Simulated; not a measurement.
# Rb2PbCl6, r2SCAN: a self-consistent calculation at fixed positions

Program: an electronic-structure code (development build), plane waves with its own PAW datasets. The cell is a known structure type with other elements put in, at an estimated volume, with no exact symmetry. It was generated, and needn't be a real material.

## Input

Lengths are in Å, energies in eV and positions fractional. Keys for the starting density, mixing and convergence are left out.

```yaml
crystal:
  lattice:
    - [0.07079218, 5.05275153, 5.06916274]
    - [5.07003964, 0.10377828, 5.03617664]
    - [5.07782961, 5.0275554, 0.09598831]
  atoms:
    - { symbol: Rb, position: [0.251669, 0.244265, 0.256355] }
    - { symbol: Rb, position: [0.749872, 0.747969, 0.752501] }
    - { symbol: Pb, position: [0.003986, 0.011783, 0.99376] }
    - { symbol: Cl, position: [0.751942, 0.238285, 0.241067] }
    - { symbol: Cl, position: [0.244221, 0.75412, 0.246274] }
    - { symbol: Cl, position: [0.227995, 0.759465, 0.766538] }
    - { symbol: Cl, position: [0.754968, 0.237742, 0.770839] }
    - { symbol: Cl, position: [0.234789, 0.236238, 0.766459] }
    - { symbol: Cl, position: [0.757539, 0.76348, 0.234651] }
kpoints:
  mp_grid: { grid: [3, 3, 3], shift: [0.0, 0.0, 0.5] }
magnetization:
  spin_polarized: false
scf:
  occupations: { method: fermi_dirac }
  lower_state_search: "off"
hamiltonian:
  pseudopotentials: { kind: paw }
  xc: r2scan
basis:
  ecutwfc: 500
```

## Result

- Free energy: -24991.0799 eV per cell, -2776.7867 eV per atom (its zero depends on the PAW datasets)
- Energy extrapolated to zero smearing: -24991.0799 eV per cell
- Valence electrons: 74
- k-points at the start of the run: 14
- Spin: not polarised

Electrons near each atom are the smooth valence density's integral over a sphere (radii in Å: Rb 1.40, Pb 1.40, Cl 1.28). The spheres may overlap, only waves up to 11 Å⁻¹ are summed, and the values aren't ionic charges.

| Atom | Electrons |
|---|---|
| Rb 1 | 7.44 |
| Rb 2 | 7.44 |
| Pb 3 | 12.32 |
| Cl 4 | 6.28 |
| Cl 5 | 6.25 |
| Cl 6 | 6.27 |
| Cl 7 | 6.30 |
| Cl 8 | 6.33 |
| Cl 9 | 6.26 |

Long-wave Fourier components of the smooth valence density, as the integral over the cell of the density times exp(-iG·r), in electrons:

| h k l | d, Å | Re | Im |
|---|---|---|---|
| 1 1 1 | 5.890 | 13.7 | -0.57 |
| 1 0 0 | 5.780 | 13.3 | -0.15 |
| 0 0 1 | 5.741 | 14.1 | 0.30 |
| 0 1 0 | 5.729 | 13.8 | -0.71 |
| 0 1 1 | 5.038 | 8.83 | -0.48 |
| 1 1 0 | 5.003 | 8.78 | -0.50 |
| 1 0 1 | 4.987 | 8.75 | 1.80 |
| 2 1 1 | 3.578 | 9.99 | -0.13 |
| 1 2 1 | 3.572 | 10.1 | -1.66 |
| 1 1 2 | 3.572 | 10.1 | 0.10 |
| 1 0 -1 | 3.528 | 10.1 | -0.82 |
| 1 -1 0 | 3.517 | 9.94 | 0.05 |
| 0 1 -1 | 3.487 | 9.97 | -0.90 |
| 1 2 2 | 3.064 | 6.82 | -0.80 |

This state isn't known to be the ground state.
